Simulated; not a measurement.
# NdN, r2SCAN0: a self-consistent calculation at fixed positions

Program: an electronic-structure code (development build), plane waves with its own PAW datasets. The cell is a known structure type with other elements put in, at an estimated volume. It was generated, and needn't be a real material.

## Input

Lengths are in Å, energies in eV and positions fractional. Keys for the starting density, mixing and convergence are left out.

```yaml
crystal:
  lattice:
    - [0.0, 2.539525, 2.539525]
    - [2.539525, 0.0, 2.539525]
    - [2.539525, 2.539525, 0.0]
  atoms:
    - { symbol: Nd, position: [0.0, 0.0, 0.0], spin: 3.0 }
    - { symbol: "N", position: [0.5, 0.5, 0.5], spin: 0.0 }
kpoints:
  mp_grid: { grid: [6, 6, 6], shift: [0, 0, 0] }
magnetization:
  spin_polarized: true
scf:
  occupations: { method: fermi_dirac, width: 0.0321 }
hamiltonian:
  pseudopotentials: { kind: paw }
  xc: r2scan0
basis:
  ecutwfc: 500
```

## Result

- Free energy: -7731.5818 eV per cell, -3865.7909 eV per atom (its zero depends on the PAW datasets)
- Energy extrapolated to zero smearing: -7731.5818 eV per cell
- Valence electrons: 19
- k-points at the start of the run: 16
- Spin: collinear
- Total spin moment of the cell: about 3.0 μB

Electrons near each atom are the smooth valence density's integral over a sphere (radii in Å: Nd 1.40, N 1.02). The spheres may overlap, only waves up to 11 Å⁻¹ are summed, and the values aren't ionic charges. The spin moments are the program's own, from other spheres that don't overlap.

| Atom | Electrons | Spin moment, μB |
|---|---|---|
| Nd 1 | 11.53 | 2.96 |
| N 2 | 4.86 | -0.10 |

Long-wave Fourier components of the smooth valence density, as its integral over the cell times exp(-iG·r), in electrons:

| h k l | d, Å | Re | Im |
|---|---|---|---|
| 0 0 1 | 2.932 | 2.85 | 0.00 |
| 0 1 0 | 2.932 | 2.85 | 0.00 |
| 1 0 0 | 2.932 | 2.85 | 0.00 |
| 1 1 1 | 2.932 | 2.85 | 0.00 |
| 0 1 1 | 2.539 | 8.21 | 0.00 |
| 1 0 1 | 2.539 | 8.21 | 0.00 |
| 1 1 0 | 2.539 | 8.21 | 0.00 |
| 1 2 1 | 1.796 | 3.84 | 0.00 |
| 2 1 1 | 1.796 | 3.84 | 0.00 |
| 0 1 -1 | 1.796 | 3.84 | 0.00 |
| 1 0 -1 | 1.796 | 3.84 | 0.00 |
| 1 1 2 | 1.796 | 3.84 | 0.00 |
| 1 -1 0 | 1.796 | 3.84 | 0.00 |
| 0 1 2 | 1.531 | 0.15 | 0.00 |

This state isn't known to be the ground state. A hybrid can settle in a wrong state on a partly filled d or f shell, so these values are doubtful.
